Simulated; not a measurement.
# O8C4H4, a composed functional: a self-consistent calculation at fixed positions

Program: an electronic-structure code (development build), plane waves with its own PAW datasets. The cell is strained, with displaced atoms. It was generated, and needn't be a real material.

## Input

Lengths are in Å, energies in eV and positions fractional. Keys for the starting density, mixing and convergence are left out.

```yaml
crystal:
  lattice:
    - [5.487465, 0.0304, 0.019528]
    - [0.034154, 6.16141, -0.054317]
    - [-2.442861, -0.057846, 5.002887]
  atoms:
    - { symbol: O, position: [0.319112, 0.602069, 0.18796] }
    - { symbol: O, position: [0.676125, 0.101612, 0.324106] }
    - { symbol: O, position: [0.670234, 0.396288, 0.818292] }
    - { symbol: O, position: [0.326962, 0.889279, 0.670013] }
    - { symbol: O, position: [0.162168, 0.397961, 0.794342] }
    - { symbol: O, position: [0.82788, 0.894601, 0.701451] }
    - { symbol: O, position: [0.835626, 0.60289, 0.200998] }
    - { symbol: O, position: [0.173811, 0.105831, 0.302153] }
    - { symbol: C, position: [0.354731, 0.501443, 0.997337] }
    - { symbol: C, position: [0.642798, 0.006793, 0.499345] }
    - { symbol: C, position: [0.655036, 0.488234, 0.002498] }
    - { symbol: C, position: [0.35716, 0.995881, 0.501613] }
    - { symbol: H, position: [0.005969, 0.403163, 0.808986] }
    - { symbol: H, position: [0.999078, 0.904529, 0.685924] }
    - { symbol: H, position: [0.991981, 0.597586, 0.194947] }
    - { symbol: H, position: [0.010383, 0.09421, 0.314126] }
kpoints:
  mp_grid: { grid: [4, 3, 4], shift: [0.0, 0.0, 0.0] }
magnetization:
  spin_polarized: false
scf:
  occupations: { method: tetrahedron }
  lower_state_search: "off"
hamiltonian:
  pseudopotentials: { kind: paw }
  xc: { exchange: rpbe, correlation: pbe }
basis:
  ecutwfc: 420
```

## Result

- Free energy: -5622.3890 eV per cell, -351.3993 eV per atom (its zero depends on the PAW datasets)
- Valence electrons: 68
- k-points at the start of the run: 26
- Spin: not polarised

Electrons near each atom are the smooth valence density's integral over a sphere (radii in Å: O 0.95, C 1.06, H 0.66). The spheres may overlap, only waves up to 11 Å⁻¹ are summed, and the values aren't ionic charges.

| Atom | Electrons |
|---|---|
| O 1 | 5.84 |
| O 2 | 5.96 |
| O 3 | 6.02 |
| O 4 | 5.96 |
| O 5 | 6.12 |
| O 6 | 6.02 |
| O 7 | 6.15 |
| O 8 | 6.09 |
| C 9 | 5.06 |
| C 10 | 5.38 |
| C 11 | 5.54 |
| C 12 | 5.46 |
| H 13 | 1.26 |
| H 14 | 1.01 |
| H 15 | 1.34 |
| H 16 | 1.15 |

Long-wave Fourier components of the smooth valence density, as its integral over the cell times exp(-iG·r), in electrons:

| h k l | d, Å | Re | Im |
|---|---|---|---|
| 0 1 0 | 6.160 | -0.27 | -0.01 |
| 0 0 1 | 5.011 | -1.05 | -0.12 |
| 1 0 0 | 4.940 | -3.83 | -0.03 |
| 1 0 -1 | 4.682 | 1.03 | 0.76 |
| 0 1 -1 | 3.921 | -22.8 | -0.18 |
| 1 1 0 | 3.858 | -0.19 | 0.37 |
| 0 1 1 | 3.854 | -22.7 | -0.40 |
| 1 -1 0 | 3.849 | -1.11 | 0.02 |
| 1 1 -1 | 3.761 | 6.30 | -0.03 |
| 1 -1 -1 | 3.695 | 7.15 | -0.63 |
| 0 2 0 | 3.080 | 18.6 | 0.32 |
| 1 0 1 | 2.936 | 0.06 | 0.36 |
| 1 0 -2 | 2.775 | -4.73 | 0.30 |
| 2 0 -1 | 2.738 | -0.34 | -0.92 |

This state isn't known to be the ground state.
